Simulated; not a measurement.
# Re, a composed functional: a self-consistent calculation at fixed positions

Program: an electronic-structure code (development build), plane waves with its own PAW datasets. The system is an isolated atom, molecule or cluster in a periodic box.

## Input

Lengths are in Å, energies in eV and positions fractional. Keys for the starting density, mixing and convergence are left out.

```yaml
crystal:
  lattice:
    - [10.12047, 0.0, 0.0]
    - [0.0, 10.16973, 0.0]
    - [0.0, 0.0, 9.788259]
  atoms:
    - { symbol: Re, position: [0.5, 0.5, 0.5], spin: 5.0 }
kpoints:
  mp_grid: { grid: [1, 1, 1], shift: [0, 0, 0] }
magnetization:
  spin_polarized: true
scf:
  occupations: { method: fermi_dirac }
hamiltonian:
  pseudopotentials: { kind: paw }
  xc:
    exchange: hjs_pbesol
    correlation: pbesol
    exx: { coeff: 0.342, omega: 0.19 }
basis:
  ecutwfc: 420
```

## Result

- Free energy: -10777.7542 eV per cell, -10777.7542 eV per atom (its zero depends on the PAW datasets)
- Energy extrapolated to zero smearing: -10777.7542 eV per cell
- Valence electrons: 15
- k-points at the start of the run: 1
- Spin: collinear
- Total spin moment of the cell: about 5.0 μB

Electrons near each atom are the smooth valence density's integral over a sphere (radii in Å: Re 1.40). The spheres may overlap, only waves up to 11 Å⁻¹ are summed, and the values aren't ionic charges. The spin moments are the program's own, from other spheres that don't overlap.

| Atom | Electrons | Spin moment, μB |
|---|---|---|
| Re 1 | 12.94 | 5.00 |

Long-wave Fourier components of the smooth valence density, as its integral over the cell times exp(-iG·r), in electrons:

| h k l | d, Å | Re | Im |
|---|---|---|---|
| 0 1 0 | 10.170 | -14.1 | 0.00 |
| 1 0 0 | 10.120 | -14.1 | 0.00 |
| 0 0 1 | 9.788 | -14.0 | 0.00 |
| 1 1 0 | 7.174 | 13.2 | 0.00 |
| 1 -1 0 | 7.174 | 13.2 | 0.00 |
| 0 1 1 | 7.052 | 13.2 | 0.00 |
| 0 1 -1 | 7.052 | 13.2 | 0.00 |
| 1 0 1 | 7.036 | 13.2 | 0.00 |
| 1 0 -1 | 7.036 | 13.2 | 0.00 |
| 1 1 1 | 5.786 | -12.4 | 0.00 |
| 1 1 -1 | 5.786 | -12.4 | 0.00 |
| 1 -1 1 | 5.786 | -12.4 | 0.00 |
| 1 -1 -1 | 5.786 | -12.4 | 0.00 |
| 0 2 0 | 5.085 | 11.8 | 0.00 |

This state isn't known to be the ground state.
